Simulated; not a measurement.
# P3Cu2Y2, r2SCAN: a self-consistent calculation at fixed positions

Program: an electronic-structure code (development build), plane waves with its own PAW datasets. The cell is a crystal's, with a point defect. It was generated, and needn't be a real material.

## Input

Lengths are in Å, energies in eV and positions fractional. Keys for the starting density, mixing and convergence are left out.

```yaml
crystal:
  lattice:
    - [2.631249, 2.6964, 0.032732]
    - [2.593007, -2.658566, 0.058977]
    - [-0.168054, 0.04758, -9.805439]
  atoms:
    - { symbol: P, position: [0.24046, 0.260785, 0.998035] }
    - { symbol: Cu, position: [0.251806, 0.250928, 0.50242] }
    - { symbol: Cu, position: [0.731086, 0.78256, 0.506204] }
    - { symbol: "Y", position: [0.239364, 0.753012, 0.764704] }
    - { symbol: "Y", position: [0.733257, 0.260218, 0.244698] }
    - { symbol: P, position: [0.260427, 0.767862, 0.346849] }
    - { symbol: P, position: [0.750055, 0.242604, 0.662757] }
kpoints:
  mp_grid: { grid: [5, 5, 2], shift: [0.0, 0.5, 0.5] }
magnetization:
  spin_polarized: false
scf:
  occupations: { method: fermi_dirac }
  lower_state_search: "off"
hamiltonian:
  pseudopotentials: { kind: paw }
  xc: r2scan
total_charge: -2
basis:
  ecutwfc: 500
```

## Result

- Free energy: -23243.5670 eV per cell, -3320.5096 eV per atom (its zero depends on the PAW datasets)
- Energy extrapolated to zero smearing: -23243.5170 eV per cell
- Valence electrons: 77
- k-points at the start of the run: 25
- Spin: not polarised

Electrons near each atom are the smooth valence density's integral over a sphere (radii in Å: P 1.39, Cu 1.40, Y 1.40). The spheres may overlap, only waves up to 11 Å⁻¹ are summed, and the values aren't ionic charges.

| Atom | Electrons |
|---|---|
| P 1 | 4.48 |
| Cu 2 | 19.06 |
| Cu 3 | 19.10 |
| Y 4 | 9.11 |
| Y 5 | 9.09 |
| P 6 | 4.99 |
| P 7 | 5.00 |

Long-wave Fourier components of the smooth valence density, as its integral over the cell times exp(-iG·r), in electrons:

| h k l | d, Å | Re | Im |
|---|---|---|---|
| 0 0 1 | 9.801 | -35.9 | 1.18 |
| 0 0 2 | 4.900 | 19.0 | -0.64 |
| 1 0 0 | 3.766 | -2.34 | -2.99 |
| 0 1 0 | 3.711 | 3.07 | -3.10 |
| 1 0 -1 | 3.537 | -5.60 | -3.85 |
| 0 1 -1 | 3.508 | 5.08 | -2.44 |
| 1 0 1 | 3.494 | 10.1 | -1.50 |
| 0 1 1 | 3.435 | -11.8 | -1.34 |
| 0 0 3 | 3.267 | -25.5 | 2.34 |
| 1 0 -2 | 3.012 | -6.92 | -2.32 |
| 0 1 -2 | 3.005 | 6.78 | -1.80 |
| 1 0 2 | 2.960 | 3.67 | -1.98 |
| 0 1 2 | 2.914 | -0.75 | -1.79 |
| 1 -1 0 | 2.677 | 16.4 | 3.33 |

This state isn't known to be the ground state.
